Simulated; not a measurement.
# NSnCa3, r2SCAN0: a self-consistent calculation at fixed positions

Program: an electronic-structure code (development build), plane waves with its own PAW datasets. The cell matches entry 1527235 of the Crystallography Open Database, at 1.020 times its volume per atom.

## Input

Lengths are in Å, energies in eV and positions fractional. Keys for the starting density, mixing and convergence are left out.

```yaml
crystal:
  lattice:
    - [4.978326, 0.0, 0.0]
    - [0.0, 4.978326, 0.0]
    - [0.0, 0.0, 4.978326]
  atoms:
    - { symbol: "N", position: [0.0, 0.0, 0.0] }
    - { symbol: Sn, position: [0.5, 0.5, 0.5] }
    - { symbol: Ca, position: [0.0, 0.5, 0.5] }
    - { symbol: Ca, position: [0.5, 0.0, 0.5] }
    - { symbol: Ca, position: [0.5, 0.5, 0.0] }
kpoints:
  mp_grid: { grid: [2, 2, 2], shift: [0, 0, 0] }
magnetization:
  spin_polarized: false
scf:
  occupations: { method: fermi_dirac, width: 0.0559 }
hamiltonian:
  pseudopotentials: { kind: paw }
  xc: r2scan0
basis:
  ecutwfc: 500
```

## Result

The hybrid ran on the mesh above. Its free energy and density were then corrected to a 4×4×4 mesh, by adding the change that an r2SCAN run showed between the two meshes.

- Free energy: -11878.5330 eV per cell, -2375.7066 eV per atom (its zero depends on the PAW datasets)
- Valence electrons: 49
- k-points at the start of the run: 4
- Spin: not polarised

Electrons near each atom are the smooth valence density's integral over a sphere (radii in Å: N 1.02, Sn 1.40, Ca 1.40). The spheres may overlap, only waves up to 11 Å⁻¹ are summed, and the values aren't ionic charges.

| Atom | Electrons |
|---|---|
| N 1 | 4.28 |
| Sn 2 | 13.26 |
| Ca 3 | 8.74 |
| Ca 4 | 8.74 |
| Ca 5 | 8.74 |

Long-wave Fourier components of the smooth valence density, as its integral over the cell times exp(-iG·r), in electrons:

| h k l | d, Å | Re | Im |
|---|---|---|---|
| 0 0 1 | 4.978 | -14.5 | 0.00 |
| 0 1 0 | 4.978 | -14.5 | 0.00 |
| 1 0 0 | 4.978 | -14.5 | 0.00 |
| 0 1 1 | 3.520 | 7.17 | 0.00 |
| 0 1 -1 | 3.520 | 7.17 | 0.00 |
| 1 0 1 | 3.520 | 7.17 | 0.00 |
| 1 0 -1 | 3.520 | 7.17 | 0.00 |
| 1 1 0 | 3.520 | 7.17 | 0.00 |
| 1 -1 0 | 3.520 | 7.17 | 0.00 |
| 1 1 1 | 2.874 | 11.6 | 0.00 |
| 1 1 -1 | 2.874 | 11.6 | 0.00 |
| 1 -1 1 | 2.874 | 11.6 | 0.00 |
| 1 -1 -1 | 2.874 | 11.6 | 0.00 |
| 0 0 2 | 2.489 | 23.5 | 0.00 |

This state isn't known to be the ground state.
